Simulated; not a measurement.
# Si2Sn2O10Ca2, r2SCAN: a self-consistent calculation at fixed positions

Program: an electronic-structure code (development build), plane waves with its own PAW datasets. The cell matches entry 1523828 of the Crystallography Open Database, at 1.021 times its volume per atom.

## Input

Lengths are in Å, energies in eV and positions fractional. Keys for the starting density, mixing and convergence are left out.

```yaml
crystal:
  lattice:
    - [-7.19816046, 0.0, 0.0]
    - [-1.3329938, -4.48362128, 3.08037771]
    - [-1.3329938, 4.48362128, 3.08037771]
  atoms:
    - { symbol: Si, position: [0.25, 0.8165, 0.1835] }
    - { symbol: Si, position: [0.75, 0.1835, 0.8165] }
    - { symbol: Sn, position: [0.5, 0.5, 0.5] }
    - { symbol: Sn, position: [0.0, 0.5, 0.5] }
    - { symbol: O, position: [0.25, 0.4133, 0.5867] }
    - { symbol: O, position: [0.75, 0.5867, 0.4133] }
    - { symbol: O, position: [0.0875, 0.1084, 0.2426] }
    - { symbol: O, position: [0.4125, 0.7574, 0.8916] }
    - { symbol: O, position: [0.9125, 0.8916, 0.7574] }
    - { symbol: O, position: [0.5875, 0.2426, 0.1084] }
    - { symbol: O, position: [0.6276, 0.18, 0.6028] }
    - { symbol: O, position: [0.8724, 0.3972, 0.82] }
    - { symbol: O, position: [0.3724, 0.82, 0.3972] }
    - { symbol: O, position: [0.1276, 0.6028, 0.18] }
    - { symbol: Ca, position: [0.75, 0.8383, 0.1617] }
    - { symbol: Ca, position: [0.25, 0.1617, 0.8383] }
kpoints:
  mp_grid: { grid: [3, 4, 4], shift: [0.5, 0.0, 0.0] }
magnetization:
  spin_polarized: false
scf:
  occupations: { method: gaussian, width: 0.0103 }
  lower_state_search: "off"
hamiltonian:
  pseudopotentials: { kind: paw }
  xc: r2scan
basis:
  ecutwfc: 500
```

## Result

- Free energy: -22702.5766 eV per cell, -1418.9110 eV per atom (its zero depends on the PAW datasets)
- Energy extrapolated to zero smearing: -22702.5766 eV per cell
- Valence electrons: 116
- k-points at the start of the run: 17
- Spin: not polarised

Electrons near each atom are the smooth valence density's integral over a sphere (radii in Å: Si 1.40, Sn 1.40, O 0.95, Ca 1.40). The spheres may overlap, only waves up to 11 Å⁻¹ are summed, and the values aren't ionic charges.

| Atom | Electrons |
|---|---|
| Si 1 | 6.84 |
| Si 2 | 6.84 |
| Sn 3 | 12.73 |
| Sn 4 | 12.73 |
| O 5 | 5.85 |
| O 6 | 5.85 |
| O 7 | 5.86 |
| O 8 | 5.86 |
| O 9 | 5.86 |
| O 10 | 5.86 |
| O 11 | 5.88 |
| O 12 | 5.88 |
| O 13 | 5.88 |
| O 14 | 5.88 |
| Ca 15 | 8.47 |
| Ca 16 | 8.47 |

Long-wave Fourier components of the smooth valence density, as its integral over the cell times exp(-iG·r), in electrons:

| h k l | d, Å | Re | Im |
|---|---|---|---|
| 0 0 1 | 5.078 | -16.4 | 0.00 |
| 0 1 0 | 5.078 | -16.4 | 0.00 |
| 1 0 1 | 4.869 | 3.10 | 0.00 |
| 1 1 0 | 4.869 | -3.10 | 0.00 |
| 0 1 -1 | 4.484 | 11.9 | 0.00 |
| 1 1 -1 | 3.710 | 0.71 | 0.00 |
| 1 -1 1 | 3.710 | -0.71 | 0.00 |
| 1 0 -1 | 3.509 | 1.43 | 0.00 |
| 1 -1 0 | 3.509 | -1.43 | 0.00 |
| 2 0 1 | 3.308 | -29.4 | 0.00 |
| 2 1 0 | 3.308 | -29.4 | 0.00 |
| 2 0 0 | 3.303 | 1.14 | 0.00 |
| 0 1 1 | 3.080 | 31.8 | 0.00 |
| 2 1 1 | 2.899 | -6.26 | 0.00 |

This state isn't known to be the ground state.
